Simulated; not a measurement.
# Pd2O8Cu4As2, r2SCAN: a self-consistent calculation at fixed positions

Program: an electronic-structure code (development build), plane waves with its own PAW datasets. The cell is a known structure type with other elements put in, then strained and with its atoms displaced. It was generated, and needn't be a real material.

## Input

Lengths are in Å, energies in eV and positions fractional. Keys for the starting density, mixing and convergence are left out.

```yaml
crystal:
  lattice:
    - [6.694958, -0.053369, 0.000247]
    - [-0.051134, 6.425905, 0.032569]
    - [-0.093613, 0.025107, 4.897148]
  atoms:
    - { symbol: Pd, position: [0.276475, 0.247013, 0.849878], spin: 1.0 }
    - { symbol: Pd, position: [0.748183, 0.75731, 0.180007], spin: 1.0 }
    - { symbol: O, position: [0.204552, 0.554011, 0.284997] }
    - { symbol: O, position: [0.804264, 0.054527, 0.70361] }
    - { symbol: O, position: [0.8049, 0.473715, 0.684543] }
    - { symbol: O, position: [0.230514, 0.958915, 0.273552] }
    - { symbol: Cu, position: [0.976186, 0.003431, 0.9483], spin: 1.0 }
    - { symbol: Cu, position: [0.035989, 0.499729, 0.994239], spin: 1.0 }
    - { symbol: O, position: [0.44369, 0.770694, 0.713169] }
    - { symbol: O, position: [0.556883, 0.262372, 0.328639] }
    - { symbol: O, position: [0.063763, 0.767769, 0.781798] }
    - { symbol: O, position: [0.942889, 0.241807, 0.219259] }
    - { symbol: Cu, position: [0.29876, 0.250801, 0.349279], spin: 1.0 }
    - { symbol: Cu, position: [0.708243, 0.748146, 0.656383], spin: 1.0 }
    - { symbol: As, position: [0.249106, 0.730295, 0.494766] }
    - { symbol: As, position: [0.745334, 0.272953, 0.480482] }
kpoints:
  mp_grid: { grid: [3, 3, 4], shift: [0.5, 0.0, 0.0] }
magnetization:
  spin_polarized: true
scf:
  occupations: { method: fermi_dirac }
hamiltonian:
  pseudopotentials: { kind: paw }
  xc: r2scan
basis:
  ecutwfc: 500
```

## Result

- Free energy: -54758.0626 eV per cell, -3422.3789 eV per atom (its zero depends on the PAW datasets)
- Energy extrapolated to zero smearing: -54757.9656 eV per cell
- Valence electrons: 190
- k-points at the start of the run: 19
- Spin: collinear
- Total spin moment of the cell: about 2.0 μB

Electrons near each atom are the smooth valence density's integral over a sphere (radii in Å: Pd 1.40, O 0.95, Cu 1.40, As 1.40). The spheres may overlap, only waves up to 11 Å⁻¹ are summed, and the values aren't ionic charges. The spin moments are the program's own, from other spheres that don't overlap.

| Atom | Electrons | Spin moment, μB |
|---|---|---|
| Pd 1 | 17.29 | 0.11 |
| Pd 2 | 17.25 | 0.10 |
| O 3 | 6.00 | 0.03 |
| O 4 | 5.85 | 0.07 |
| O 5 | 5.83 | 0.04 |
| O 6 | 5.67 | 0.07 |
| Cu 7 | 19.64 | 0.47 |
| Cu 8 | 19.01 | 0.34 |
| O 9 | 5.79 | 0.04 |
| O 10 | 6.23 | 0.02 |
| O 11 | 5.72 | 0.12 |
| O 12 | 5.68 | 0.10 |
| Cu 13 | 19.33 | 0.22 |
| Cu 14 | 19.27 | 0.26 |
| As 15 | 16.41 | 0.00 |
| As 16 | 17.11 | 0.00 |

Long-wave Fourier components of the smooth valence density, as its integral over the cell times exp(-iG·r), in electrons:

| h k l | d, Å | Re | Im |
|---|---|---|---|
| 1 0 0 | 6.693 | 27.7 | -1.53 |
| 0 1 0 | 6.425 | -1.61 | 0.07 |
| 0 0 1 | 4.897 | -2.92 | 2.98 |
| 1 -1 0 | 4.672 | 24.3 | 2.56 |
| 1 1 0 | 4.599 | -24.3 | 7.82 |
| 1 0 -1 | 3.988 | 51.1 | -10.1 |
| 1 0 1 | 3.917 | 25.1 | 0.01 |
| 0 1 1 | 3.914 | -13.6 | 4.65 |
| 0 1 -1 | 3.876 | 21.1 | -5.97 |
| 1 -1 -1 | 3.416 | 24.8 | 2.05 |
| 1 1 -1 | 3.362 | -24.9 | 2.03 |
| 2 0 0 | 3.347 | -44.9 | 4.10 |
| 1 -1 1 | 3.346 | 11.7 | 12.5 |
| 1 1 1 | 3.343 | -12.2 | 8.63 |

This state isn't known to be the ground state.
